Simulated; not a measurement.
# Lu4Mn4Si4, r2SCAN: a self-consistent calculation at fixed positions

Program: an electronic-structure code (development build), plane waves with its own PAW datasets. The cell is a known structure type with other elements put in, at an estimated volume. It was generated, and needn't be a real material.

## Input

Lengths are in Å, energies in eV and positions fractional. Keys for the starting density, mixing and convergence are left out.

```yaml
crystal:
  lattice:
    - [6.924713, 0.0, 0.0]
    - [0.0, 4.025432, 0.0]
    - [0.0, 0.0, 7.948762]
  atoms:
    - { symbol: Lu, position: [0.02392, 0.25, 0.67861] }
    - { symbol: Lu, position: [0.47608, 0.75, 0.17861] }
    - { symbol: Lu, position: [0.52392, 0.25, 0.82139] }
    - { symbol: Lu, position: [0.97608, 0.75, 0.32139] }
    - { symbol: Mn, position: [0.1388, 0.25, 0.0571] }
    - { symbol: Mn, position: [0.3612, 0.75, 0.5571] }
    - { symbol: Mn, position: [0.6388, 0.25, 0.4429] }
    - { symbol: Mn, position: [0.8612, 0.75, 0.9429] }
    - { symbol: Si, position: [0.2741, 0.25, 0.3768] }
    - { symbol: Si, position: [0.2259, 0.75, 0.8768] }
    - { symbol: Si, position: [0.7741, 0.25, 0.1232] }
    - { symbol: Si, position: [0.7259, 0.75, 0.6232] }
kpoints:
  mp_grid: { grid: [3, 5, 3], shift: [0.5, 0.0, 0.0] }
magnetization:
  spin_polarized: false
scf:
  occupations: { method: fermi_dirac }
  lower_state_search: "off"
hamiltonian:
  pseudopotentials: { kind: paw }
  xc: r2scan
basis:
  ecutwfc: 500
```

## Result

- Free energy: -77149.3197 eV per cell, -6429.1100 eV per atom (its zero depends on the PAW datasets)
- Energy extrapolated to zero smearing: -77149.0520 eV per cell
- Valence electrons: 176
- k-points at the start of the run: 12
- Spin: not polarised

Electrons near each atom are the smooth valence density's integral over a sphere (radii in Å: Lu 1.40, Mn 1.40, Si 1.40). The spheres may overlap, only waves up to 11 Å⁻¹ are summed, and the values aren't ionic charges.

| Atom | Electrons |
|---|---|
| Lu 1 | 22.87 |
| Lu 2 | 22.87 |
| Lu 3 | 22.87 |
| Lu 4 | 22.87 |
| Mn 5 | 14.41 |
| Mn 6 | 14.41 |
| Mn 7 | 14.41 |
| Mn 8 | 14.41 |
| Si 9 | 3.45 |
| Si 10 | 3.45 |
| Si 11 | 3.45 |
| Si 12 | 3.45 |

Long-wave Fourier components of the smooth valence density, as its integral over the cell times exp(-iG·r), in electrons:

| h k l | d, Å | Re | Im |
|---|---|---|---|
| 1 0 1 | 5.221 | -4.22 | 0.00 |
| 1 0 -1 | 5.221 | -4.22 | 0.00 |
| 0 0 2 | 3.974 | -12.7 | 0.00 |
| 0 1 1 | 3.591 | 47.1 | 0.00 |
| 0 1 -1 | 3.591 | -47.1 | 0.00 |
| 2 0 0 | 3.462 | 57.0 | 0.00 |
| 1 0 2 | 3.447 | -25.3 | 0.00 |
| 1 0 -2 | 3.447 | 25.3 | 0.00 |
| 1 1 1 | 3.188 | -22.8 | 0.00 |
| 1 1 -1 | 3.188 | -22.8 | 0.00 |
| 1 -1 1 | 3.188 | 22.8 | 0.00 |
| 1 -1 -1 | 3.188 | 22.8 | 0.00 |
| 2 0 1 | 3.174 | 5.16 | 0.00 |
| 2 0 -1 | 3.174 | -5.16 | 0.00 |

This state isn't known to be the ground state.
